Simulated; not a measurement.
# TmB2Ni3, PBE: a self-consistent calculation at fixed positions

Program: an electronic-structure code (development build), plane waves with its own PAW datasets. The cell is a known structure type with other elements put in, then strained and with its atoms displaced. It was generated, and needn't be a real material.

## Input

Lengths are in Å, energies in eV and positions fractional. Keys for the starting density, mixing and convergence are left out.

```yaml
crystal:
  lattice:
    - [2.369004, 4.164371, -0.059482]
    - [-2.698075, 4.35436, -0.006014]
    - [-0.032342, -0.022873, 3.124022]
  atoms:
    - { symbol: Tm, position: [0.005375, 0.013857, 0.014632] }
    - { symbol: B, position: [0.336545, 0.344605, 0.021331] }
    - { symbol: B, position: [0.665944, 0.642975, 0.045634] }
    - { symbol: Ni, position: [0.492446, 0.519091, 0.452663] }
    - { symbol: Ni, position: [0.498216, 0.99616, 0.549214] }
    - { symbol: Ni, position: [0.017432, 0.502663, 0.526435] }
kpoints:
  mp_grid: { grid: [4, 4, 6], shift: [0.5, 0.0, 0.0] }
magnetization:
  spin_polarized: false
scf:
  occupations: { method: fermi_dirac }
  lower_state_search: "off"
hamiltonian:
  pseudopotentials: { kind: paw }
  xc: pbe
basis:
  ecutwfc: 420
```

## Result

- Free energy: -30744.1995 eV per cell, -5124.0332 eV per atom (its zero depends on the PAW datasets)
- Energy extrapolated to zero smearing: -30743.9811 eV per cell
- Valence electrons: 83
- k-points at the start of the run: 48
- Spin: not polarised

Electrons near each atom are the smooth valence density's integral over a sphere (radii in Å: Tm 1.40, B 1.15, Ni 1.38). The spheres may overlap, only waves up to 11 Å⁻¹ are summed, and the values aren't ionic charges.

| Atom | Electrons |
|---|---|
| Tm 1 | 21.06 |
| B 2 | 2.97 |
| B 3 | 3.07 |
| Ni 4 | 18.52 |
| Ni 5 | 18.02 |
| Ni 6 | 18.28 |

Long-wave Fourier components of the smooth valence density, as its integral over the cell times exp(-iG·r), in electrons:

| h k l | d, Å | Re | Im |
|---|---|---|---|
| 0 1 0 | 4.498 | 0.74 | 0.78 |
| 1 1 0 | 4.250 | 1.45 | -2.03 |
| 1 0 0 | 4.206 | 0.90 | -3.23 |
| 0 0 1 | 3.123 | -21.2 | 0.30 |
| 0 1 1 | 2.579 | 25.7 | 1.17 |
| 1 2 0 | 2.556 | 3.43 | -2.90 |
| 0 1 -1 | 2.553 | 24.9 | -7.62 |
| 1 0 -1 | 2.539 | 24.4 | 0.69 |
| 1 1 -1 | 2.536 | 26.1 | 8.70 |
| 1 -1 0 | 2.527 | 3.42 | 4.03 |
| 1 1 1 | 2.497 | 24.4 | -12.5 |
| 1 0 1 | 2.477 | 24.4 | 2.36 |
| 2 1 0 | 2.395 | 3.39 | 1.65 |
| 0 2 0 | 2.249 | 46.2 | -4.80 |

This state isn't known to be the ground state.
